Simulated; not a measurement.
# Ga10Au2, PBE: a self-consistent calculation at fixed positions

Program: an electronic-structure code (development build), plane waves with its own PAW datasets. The cell is a known structure type with other elements put in, then strained and with its atoms displaced. It was generated, and needn't be a real material.

## Input

Lengths are in Å, energies in eV and positions fractional. Keys for the starting density, mixing and convergence are left out.

```yaml
crystal:
  lattice:
    - [0.020053, 6.569234, -0.077237]
    - [6.680281, 0.020053, -0.062168]
    - [3.398389, 3.354554, -5.146871]
  atoms:
    - { symbol: Ga, position: [0.012995, 0.987441, 0.998062] }
    - { symbol: Ga, position: [0.467373, 0.525769, 0.98184] }
    - { symbol: Au, position: [0.286927, 0.268332, 0.452234] }
    - { symbol: Au, position: [0.719046, 0.753573, 0.518664] }
    - { symbol: Ga, position: [0.780502, 0.308161, 0.74644] }
    - { symbol: Ga, position: [0.297424, 0.48922, 0.726391] }
    - { symbol: Ga, position: [0.49444, 0.037374, 0.687272] }
    - { symbol: Ga, position: [0.959592, 0.787651, 0.733803] }
    - { symbol: Ga, position: [0.724479, 0.478899, 0.268028] }
    - { symbol: Ga, position: [0.185859, 0.72719, 0.298955] }
    - { symbol: Ga, position: [0.015455, 0.227216, 0.271939] }
    - { symbol: Ga, position: [0.526323, 0.046046, 0.248818] }
kpoints:
  mp_grid: { grid: [4, 3, 4], shift: [0.5, 0.0, 0.5] }
magnetization:
  spin_polarized: false
scf:
  occupations: { method: fermi_dirac }
  lower_state_search: "off"
hamiltonian:
  pseudopotentials: { kind: paw }
  xc: pbe
basis:
  ecutwfc: 420
```

## Result

- Free energy: -64128.2498 eV per cell, -5344.0208 eV per atom (its zero depends on the PAW datasets)
- Energy extrapolated to zero smearing: -64128.1778 eV per cell
- Valence electrons: 168
- k-points at the start of the run: 24
- Spin: not polarised

Electrons near each atom are the smooth valence density's integral over a sphere (radii in Å: Ga 1.40, Au 1.40). The spheres may overlap, only waves up to 11 Å⁻¹ are summed, and the values aren't ionic charges.

| Atom | Electrons |
|---|---|
| Ga 1 | 11.94 |
| Ga 2 | 12.32 |
| Au 3 | 18.10 |
| Au 4 | 18.12 |
| Ga 5 | 11.90 |
| Ga 6 | 11.95 |
| Ga 7 | 12.02 |
| Ga 8 | 11.85 |
| Ga 9 | 12.06 |
| Ga 10 | 11.87 |
| Ga 11 | 11.98 |
| Ga 12 | 11.99 |

Long-wave Fourier components of the smooth valence density, as its integral over the cell times exp(-iG·r), in electrons:

| h k l | d, Å | Re | Im |
|---|---|---|---|
| 0 1 1 | 5.628 | -8.80 | -2.21 |
| 1 0 1 | 5.574 | 0.69 | -4.21 |
| 0 1 0 | 5.532 | -3.45 | -4.92 |
| 1 0 0 | 5.456 | -5.44 | 1.16 |
| 0 0 1 | 5.075 | -21.9 | -1.77 |
| 1 1 1 | 4.697 | 23.9 | -1.51 |
| 1 -1 0 | 4.670 | 20.4 | -5.00 |
| 1 1 2 | 3.500 | -3.58 | 7.10 |
| 1 -1 1 | 3.443 | -2.56 | 6.30 |
| 1 -1 -1 | 3.430 | 0.28 | -2.93 |
| 1 1 0 | 3.397 | -2.00 | 8.79 |
| 0 2 1 | 3.340 | 27.6 | 2.55 |
| 2 0 1 | 3.284 | 12.5 | 3.13 |
| 0 1 2 | 3.041 | 9.24 | 1.84 |

This state isn't known to be the ground state.
